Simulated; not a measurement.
# Sr2Se2O6, PBE: a self-consistent calculation at fixed positions

Program: an electronic-structure code (development build), plane waves with its own PAW datasets. The cell matches entry 2213989 of the Crystallography Open Database, at 1.016 times its volume per atom.

## Input

Lengths are in Å, energies in eV and positions fractional. Keys for the starting density, mixing and convergence are left out.

```yaml
crystal:
  lattice:
    - [6.605383, 0.0, 0.0]
    - [0.0, 5.504218, 0.0]
    - [-1.340782, 0.0, 4.273462]
  atoms:
    - { symbol: Sr, position: [0.7016, 0.25, 0.3473] }
    - { symbol: Sr, position: [0.2984, 0.75, 0.6527] }
    - { symbol: Se, position: [0.1566, 0.25, 0.0639] }
    - { symbol: Se, position: [0.8434, 0.75, 0.9361] }
    - { symbol: O, position: [0.1081, 0.25, 0.6735] }
    - { symbol: O, position: [0.8919, 0.75, 0.3265] }
    - { symbol: O, position: [0.3287, 0.4855, 0.1743] }
    - { symbol: O, position: [0.6713, 0.9855, 0.8257] }
    - { symbol: O, position: [0.6713, 0.5145, 0.8257] }
    - { symbol: O, position: [0.3287, 0.0145, 0.1743] }
kpoints:
  mp_grid: { grid: [3, 3, 4], shift: [0.5, 0.0, 0.5] }
magnetization:
  spin_polarized: false
scf:
  occupations: { method: fermi_dirac }
  lower_state_search: "off"
hamiltonian:
  pseudopotentials: { kind: paw }
  xc: pbe
basis:
  ecutwfc: 420
```

## Result

- Free energy: -21435.1815 eV per cell, -2143.5181 eV per atom (its zero depends on the PAW datasets)
- Energy extrapolated to zero smearing: -21435.1815 eV per cell
- Valence electrons: 88
- k-points at the start of the run: 12
- Spin: not polarised

Electrons near each atom are the smooth valence density's integral over a sphere (radii in Å: Sr 1.40, Se 1.40, O 0.95). The spheres may overlap, only waves up to 11 Å⁻¹ are summed, and the values aren't ionic charges.

| Atom | Electrons |
|---|---|
| Sr 1 | 7.99 |
| Sr 2 | 7.99 |
| Se 3 | 16.97 |
| Se 4 | 16.97 |
| O 5 | 5.77 |
| O 6 | 5.77 |
| O 7 | 5.77 |
| O 8 | 5.77 |
| O 9 | 5.77 |
| O 10 | 5.77 |

Long-wave Fourier components of the smooth valence density, as its integral over the cell times exp(-iG·r), in electrons:

| h k l | d, Å | Re | Im |
|---|---|---|---|
| 1 0 0 | 6.303 | 9.03 | 0.00 |
| 0 0 1 | 4.274 | 20.7 | 0.00 |
| 1 0 -1 | 4.163 | 15.5 | 0.00 |
| 1 1 0 | 4.146 | -17.0 | 0.00 |
| 1 -1 0 | 4.146 | 17.0 | 0.00 |
| 0 1 1 | 3.376 | -10.6 | 0.00 |
| 0 1 -1 | 3.376 | 10.6 | 0.00 |
| 1 1 -1 | 3.320 | -25.7 | 0.00 |
| 1 -1 -1 | 3.320 | 25.7 | 0.00 |
| 2 0 0 | 3.151 | -24.6 | 0.00 |
| 1 0 1 | 3.129 | -3.40 | 0.00 |
| 2 0 -1 | 3.002 | -17.5 | 0.00 |
| 0 2 0 | 2.752 | -20.3 | 0.00 |
| 2 1 0 | 2.735 | -30.2 | 0.00 |

This state isn't known to be the ground state.
